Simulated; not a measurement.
# Ba4Si4N8, PBE: a self-consistent calculation at fixed positions

Program: an electronic-structure code (development build), plane waves with its own PAW datasets. The cell matches entry 4311195 of the Crystallography Open Database, at 0.994 times its volume per atom.

## Input

Lengths are in Å, energies in eV and positions fractional. Keys for the starting density, mixing and convergence are left out.

```yaml
crystal:
  lattice:
    - [5.592812, 0.0, 0.0]
    - [2.796406, -5.668303, 0.0]
    - [0.0, 0.0, -7.569146]
  atoms:
    - { symbol: Ba, position: [0.33556, 0.32888, 0.93477] }
    - { symbol: Ba, position: [0.16444, 0.67112, 0.43477] }
    - { symbol: Ba, position: [0.66444, 0.67112, 0.06523] }
    - { symbol: Ba, position: [0.83556, 0.32888, 0.56523] }
    - { symbol: Si, position: [0.04941, 0.90118, 0.85955] }
    - { symbol: Si, position: [0.45059, 0.09882, 0.35955] }
    - { symbol: Si, position: [0.95059, 0.09882, 0.14045] }
    - { symbol: Si, position: [0.54941, 0.90118, 0.64045] }
    - { symbol: "N", position: [0.3981, 0.2038, 0.5808] }
    - { symbol: "N", position: [0.1019, 0.7962, 0.0808] }
    - { symbol: "N", position: [0.6019, 0.7962, 0.4192] }
    - { symbol: "N", position: [0.8981, 0.2038, 0.9192] }
    - { symbol: "N", position: [0.34777, 0.80446, 0.75] }
    - { symbol: "N", position: [0.15223, 0.19554, 0.25] }
    - { symbol: "N", position: [0.65223, 0.19554, 0.25] }
    - { symbol: "N", position: [0.84777, 0.80446, 0.75] }
kpoints:
  mp_grid: { grid: [4, 3, 3], shift: [0.5, 0.0, 0.5] }
magnetization:
  spin_polarized: false
scf:
  occupations: { method: fermi_dirac, width: 0.0649 }
  lower_state_search: "off"
hamiltonian:
  pseudopotentials: { kind: paw }
  xc: pbe
total_charge: -2
basis:
  ecutwfc: 420
```

## Result

- Free energy: -29405.2598 eV per cell, -1837.8287 eV per atom (its zero depends on the PAW datasets)
- Energy extrapolated to zero smearing: -29405.2057 eV per cell
- Valence electrons: 98
- k-points at the start of the run: 12
- Spin: not polarised

Electrons near each atom are the smooth valence density's integral over a sphere (radii in Å: Ba 1.40, Si 1.40, N 1.02). The spheres may overlap, only waves up to 11 Å⁻¹ are summed, and the values aren't ionic charges.

| Atom | Electrons |
|---|---|
| Ba 1 | 7.55 |
| Ba 2 | 7.55 |
| Ba 3 | 7.55 |
| Ba 4 | 7.55 |
| Si 5 | 5.87 |
| Si 6 | 5.87 |
| Si 7 | 5.87 |
| Si 8 | 5.87 |
| N 9 | 5.13 |
| N 10 | 5.13 |
| N 11 | 5.13 |
| N 12 | 5.13 |
| N 13 | 5.17 |
| N 14 | 5.17 |
| N 15 | 5.17 |
| N 16 | 5.17 |

Long-wave Fourier components of the smooth valence density, as its integral over the cell times exp(-iG·r), in electrons:

| h k l | d, Å | Re | Im |
|---|---|---|---|
| 0 1 0 | 5.668 | 6.80 | 0.00 |
| 0 1 1 | 4.537 | -3.82 | 0.00 |
| 0 1 -1 | 4.537 | 3.82 | 0.00 |
| 1 0 1 | 4.181 | 6.29 | 0.00 |
| 1 0 -1 | 4.181 | 6.29 | 0.00 |
| 1 1 1 | 4.181 | 6.29 | 0.00 |
| 1 1 -1 | 4.181 | 6.29 | 0.00 |
| 0 0 2 | 3.785 | 4.56 | 0.00 |
| 0 1 2 | 3.147 | -8.20 | 0.00 |
| 0 1 -2 | 3.147 | -8.20 | 0.00 |
| 1 0 2 | 3.021 | 2.58 | 0.00 |
| 1 0 -2 | 3.021 | -2.58 | 0.00 |
| 1 1 2 | 3.021 | -2.58 | 0.00 |
| 1 1 -2 | 3.021 | 2.58 | 0.00 |

This state isn't known to be the ground state.
